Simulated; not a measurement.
# CoO3Y, PBE +U: a self-consistent calculation at fixed positions

Program: an electronic-structure code (development build), plane waves with its own PAW datasets. The cell is a known structure type with other elements put in, at an estimated volume. It was generated, and needn't be a real material.

## Input

Lengths are in Å, energies in eV and positions fractional. Keys for the starting density, mixing and convergence are left out.

```yaml
crystal:
  lattice:
    - [3.93289798, 0.0, 0.0]
    - [0.0, 3.93289798, 0.0]
    - [0.0, 0.0, 3.93289798]
  atoms:
    - { symbol: Co, position: [0.0, 0.0, 0.0], spin: 4.0 }
    - { symbol: O, position: [0.5, 0.0, 0.0] }
    - { symbol: O, position: [0.0, 0.5, 0.0] }
    - { symbol: O, position: [0.0, 0.0, 0.5] }
    - { symbol: "Y", position: [0.5, 0.5, 0.5] }
kpoints:
  mp_grid: { grid: [5, 5, 5], shift: [0.5, 0.5, 0.5] }
magnetization:
  spin_polarized: true
scf:
  occupations: { method: fermi_dirac }
hamiltonian:
  pseudopotentials: { kind: paw }
  xc: pbe
  hubbard:
    projectors: all-electron-ortho-atomic
    sites: [{ species: Co, l: d, u_eff: 1.55 }]
basis:
  ecutwfc: 420
```

## Result

- Free energy: -10678.4738 eV per cell, -2135.6948 eV per atom (its zero depends on the PAW datasets)
- Energy extrapolated to zero smearing: -10678.4620 eV per cell
- Valence electrons: 46
- k-points at the start of the run: 63 (the crystal's symmetry wasn't imposed)
- Spin: collinear
- Total spin moment of the cell: about 2.0 μB

Electrons near each atom are the smooth valence density's integral over a sphere (radii in Å: Co 1.39, O 0.95, Y 1.40). The spheres may overlap, only waves up to 11 Å⁻¹ are summed, and the values aren't ionic charges. The spin moments are the program's own, from other spheres that don't overlap.

| Atom | Electrons | Spin moment, μB |
|---|---|---|
| Co 1 | 17.28 | 1.84 |
| O 2 | 5.63 | 0.00 |
| O 3 | 5.63 | 0.00 |
| O 4 | 5.63 | 0.00 |
| Y 5 | 8.49 | 0.00 |

Eigenvalues of the Hubbard occupation matrices (spin up; spin down):

- Co 1 3d: 0.79 0.79 0.99 0.99 1.00; 0.16 0.26 0.26 0.98 0.98

Long-wave Fourier components of the smooth valence density, as the integral over the cell of the density times exp(-iG·r), in electrons:

| h k l | d, Å | Re | Im |
|---|---|---|---|
| 0 0 1 | 3.933 | 12.4 | 0.00 |
| 0 1 0 | 3.933 | 12.4 | 0.00 |
| 1 0 0 | 3.933 | 12.4 | 0.00 |
| 0 1 1 | 2.781 | 12.4 | 0.00 |
| 0 1 -1 | 2.781 | 12.3 | 0.00 |
| 1 0 1 | 2.781 | 12.4 | 0.00 |
| 1 0 -1 | 2.781 | 12.3 | 0.00 |
| 1 1 0 | 2.781 | 12.4 | 0.00 |
| 1 -1 0 | 2.781 | 12.3 | 0.00 |
| 1 1 1 | 2.271 | -3.59 | 0.00 |
| 1 1 -1 | 2.271 | -3.63 | 0.00 |
| 1 -1 1 | 2.271 | -3.63 | 0.00 |
| 1 -1 -1 | 2.271 | -3.63 | 0.00 |
| 0 0 2 | 1.966 | 20.9 | 0.00 |

This state isn't known to be the ground state.
